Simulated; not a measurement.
# Ni8B2Nd2, PBE: a self-consistent calculation at fixed positions

Program: an electronic-structure code (development build), plane waves with its own PAW datasets. The cell is a slab in vacuum. It was generated, and needn't be a real material.

## Input

Lengths are in Å, energies in eV and positions fractional. Keys for the starting density, mixing and convergence are left out.

```yaml
crystal:
  lattice:
    - [7.073282, 0.0, 0.0]
    - [-0.045223, 5.019209, 0.0]
    - [0.0, 0.0, 14.387837]
  atoms:
    - { symbol: Ni, position: [0.98564, 0.204025, 0.072537] }
    - { symbol: Ni, position: [0.991525, 0.183118, 0.266641] }
    - { symbol: B, position: [0.504173, 0.193056, 0.068733] }
    - { symbol: B, position: [0.477469, 0.16945, 0.267282] }
    - { symbol: Nd, position: [0.482848, 0.690399, 0.172731] }
    - { symbol: Nd, position: [0.986503, 0.696061, 0.164346] }
    - { symbol: Ni, position: [0.244659, 0.182123, 0.18214] }
    - { symbol: Ni, position: [0.275841, 0.437101, 0.026899] }
    - { symbol: Ni, position: [0.287973, 0.951237, 0.028985] }
    - { symbol: Ni, position: [0.694371, 0.952505, 0.022335] }
    - { symbol: Ni, position: [0.713095, 0.449605, 0.016372] }
    - { symbol: Ni, position: [0.706385, 0.171855, 0.171197] }
kpoints:
  mp_grid: { grid: [3, 4, 1], shift: [0.5, 0.0, 0.0] }
magnetization:
  spin_polarized: false
scf:
  occupations: { method: fermi_dirac }
  lower_state_search: "off"
hamiltonian:
  pseudopotentials: { kind: paw }
  xc: pbe
basis:
  ecutwfc: 420
```

## Result

- Free energy: -61682.5782 eV per cell, -5140.2149 eV per atom (its zero depends on the PAW datasets)
- Energy extrapolated to zero smearing: -61681.8296 eV per cell
- Valence electrons: 178
- k-points at the start of the run: 7
- Spin: not polarised

Electrons near each atom are the smooth valence density's integral over a sphere (radii in Å: Ni 1.38, B 1.15, Nd 1.40). The spheres may overlap, only waves up to 11 Å⁻¹ are summed, and the values aren't ionic charges.

| Atom | Electrons |
|---|---|
| Ni 1 | 17.70 |
| Ni 2 | 17.46 |
| B 3 | 2.96 |
| B 4 | 2.37 |
| Nd 5 | 11.57 |
| Nd 6 | 11.58 |
| Ni 7 | 17.93 |
| Ni 8 | 17.55 |
| Ni 9 | 17.62 |
| Ni 10 | 17.69 |
| Ni 11 | 17.52 |
| Ni 12 | 17.90 |

Long-wave Fourier components of the smooth valence density, as the integral over the cell of the density times exp(-iG·r), in electrons:

| h k l | d, Å | Re | Im |
|---|---|---|---|
| 0 0 1 | 14.388 | 115 | -95.2 |
| 0 0 2 | 7.194 | 25.0 | -78.9 |
| 1 0 0 | 7.073 | 8.18 | 0.43 |
| 1 0 1 | 6.348 | -8.16 | -12.8 |
| 1 0 -1 | 6.348 | -4.27 | 15.9 |
| 1 0 2 | 5.044 | -18.9 | 2.00 |
| 1 0 -2 | 5.044 | -15.6 | 3.95 |
| 0 1 0 | 5.019 | 20.9 | -45.7 |
| 0 0 3 | 4.796 | 15.4 | -21.6 |
| 0 1 1 | 4.739 | -26.2 | -36.4 |
| 0 1 -1 | 4.739 | 40.8 | -1.64 |
| 0 1 2 | 4.116 | -26.1 | 2.11 |
| 0 1 -2 | 4.116 | 8.49 | 21.3 |
| 1 -1 0 | 4.111 | 4.44 | 23.1 |

This state isn't known to be the ground state. Spin polarisation was switched off, and a magnetic state may lie much lower.
